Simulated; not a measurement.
# PdF, revPBE with spin-orbit coupling: a self-consistent calculation at fixed positions

Program: an electronic-structure code (development build), plane waves with its own PAW datasets. The cell is a known structure type with other elements put in, then strained and with its atoms displaced. It was generated, and needn't be a real material.

## Input

Lengths are in Å, energies in eV and positions fractional. Keys for the starting density, mixing and convergence are left out.

```yaml
crystal:
  lattice:
    - [2.928079, 0.035549, -0.056171]
    - [0.035549, 2.861376, 0.09314]
    - [-0.056171, 0.09314, 2.938921]
  atoms:
    - { symbol: Pd, position: [0.977107, 0.979461, 0.977135], spin: 1, spin_axis: [-0.0191, 0.03167, 0.99932] }
    - { symbol: F, position: [0.503586, 0.506062, 0.558691] }
kpoints:
  mp_grid: { grid: [6, 6, 6], shift: [0.5, 0.5, 0.0] }
magnetization:
  noncollinear: true
  spin_orbit: true
scf:
  occupations: { method: fermi_dirac, width: 0.0179 }
hamiltonian:
  pseudopotentials: { kind: paw_fr }
  xc: revpbe
basis:
  ecutwfc: 420
```

## Result

- Free energy: -7787.8791 eV per cell, -3893.9396 eV per atom (its zero depends on the PAW datasets)
- Energy extrapolated to zero smearing: -7787.8775 eV per cell
- Valence electrons: 25
- k-points at the start of the run: 216
- Spin: spinor wavefunctions
- Total spin moment of the cell: about (0.6, -0.7, 0.2) μB

Electrons near each atom are the smooth valence density's integral over a sphere (radii in Å: Pd 1.40, F 0.96). The spheres may overlap, only waves up to 11 Å⁻¹ are summed, and the values aren't ionic charges. The spin moments are the program's own, under a smooth weight round each atom that overlaps its neighbours', so an atom can show some of a neighbour's spin and they needn't add up to the total.

| Atom | Electrons | Spin moment (x, y, z), μB |
|---|---|---|
| Pd 1 | 16.97 | 0.49, -0.54, 0.16 |
| F 2 | 6.64 | 0.11, -0.12, 0.04 |

Long-wave Fourier components of the smooth valence density, as its integral over the cell times exp(-iG·r), in electrons:

| h k l | d, Å | Re | Im |
|---|---|---|---|
| 0 0 1 | 2.933 | 6.30 | 3.54 |
| 1 0 0 | 2.926 | 5.93 | 1.75 |
| 0 1 0 | 2.856 | 5.81 | 1.63 |
| 0 1 1 | 2.116 | 11.6 | 0.53 |
| 1 0 -1 | 2.113 | 12.0 | 1.42 |
| 1 1 0 | 2.071 | 11.7 | 1.88 |
| 1 0 1 | 2.031 | 11.1 | 0.66 |
| 1 -1 0 | 2.017 | 11.6 | 0.18 |
| 0 1 -1 | 1.983 | 11.1 | 1.16 |
| 1 -1 -1 | 1.722 | 2.73 | -1.98 |
| 1 1 1 | 1.707 | 2.29 | 3.67 |
| 1 1 -1 | 1.677 | 2.47 | -0.25 |
| 1 -1 1 | 1.608 | 2.21 | 1.83 |
| 0 0 2 | 1.466 | 5.72 | -0.57 |

This state isn't known to be the ground state.
